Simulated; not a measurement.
# Zn5V4, LDA: a self-consistent calculation at fixed positions

Program: an electronic-structure code (development build), plane waves with its own PAW datasets. The cell is strained, with displaced atoms. It was generated, and needn't be a real material.

## Input

Lengths are in Å, energies in eV and positions fractional. Keys for the starting density, mixing and convergence are left out.

```yaml
crystal:
  lattice:
    - [0.022118, 0.052543, 3.233224]
    - [4.394684, -4.402842, 1.574569]
    - [4.504309, 4.534584, -1.513444]
  atoms:
    - { symbol: Zn, position: [0.44193, 0.990316, 0.690606] }
    - { symbol: Zn, position: [0.349539, 0.371918, 0.999357] }
    - { symbol: Zn, position: [0.653781, 0.011196, 0.362256] }
    - { symbol: Zn, position: [0.626382, 0.648409, 0.994299] }
    - { symbol: V, position: [0.020785, 0.347426, 0.360149] }
    - { symbol: V, position: [0.307362, 0.640851, 0.319985] }
    - { symbol: V, position: [0.972455, 0.666516, 0.654532] }
    - { symbol: V, position: [0.665827, 0.357176, 0.65493] }
    - { symbol: Zn, position: [0.989167, 0.004398, 0.972491] }
kpoints:
  mp_grid: { grid: [6, 3, 3], shift: [0.0, 0.0, 0.5] }
magnetization:
  spin_polarized: false
scf:
  occupations: { method: fermi_dirac }
  lower_state_search: "off"
hamiltonian:
  pseudopotentials: { kind: paw }
  xc: lda
basis:
  ecutwfc: 420
```

## Result

- Free energy: -27671.9658 eV per cell, -3074.6629 eV per atom (its zero depends on the PAW datasets)
- Energy extrapolated to zero smearing: -27671.8542 eV per cell
- Valence electrons: 112
- k-points at the start of the run: 28
- Spin: not polarised

Electrons near each atom are the smooth valence density's integral over a sphere (radii in Å: Zn 1.40, V 1.40). The spheres may overlap, only waves up to 11 Å⁻¹ are summed, and the values aren't ionic charges.

| Atom | Electrons |
|---|---|
| Zn 1 | 11.66 |
| Zn 2 | 11.63 |
| Zn 3 | 11.42 |
| Zn 4 | 11.70 |
| V 5 | 12.46 |
| V 6 | 12.36 |
| V 7 | 12.36 |
| V 8 | 12.41 |
| Zn 9 | 11.37 |

Long-wave Fourier components of the smooth valence density, as the integral over the cell of the density times exp(-iG·r), in electrons:

| h k l | d, Å | Re | Im |
|---|---|---|---|
| 0 0 1 | 6.415 | -3.98 | 3.91 |
| 0 1 0 | 6.231 | -8.47 | 0.95 |
| 0 1 -1 | 4.492 | 1.44 | -1.80 |
| 0 1 1 | 4.448 | -1.18 | 6.38 |
| 0 0 2 | 3.208 | 4.43 | 5.43 |
| 0 2 0 | 3.115 | 12.3 | 0.33 |
| 1 0 0 | 3.072 | -5.94 | 3.51 |
| 1 1 0 | 3.050 | -1.29 | 5.90 |
| 1 0 -1 | 3.025 | 4.37 | -1.64 |
| 1 1 -1 | 3.010 | 7.35 | -0.39 |
| 0 1 -2 | 2.863 | -5.72 | -7.71 |
| 0 1 2 | 2.841 | 0.06 | 2.04 |
| 0 2 -1 | 2.813 | 6.20 | -3.11 |
| 0 2 1 | 2.792 | -0.77 | -0.21 |

This state isn't known to be the ground state.
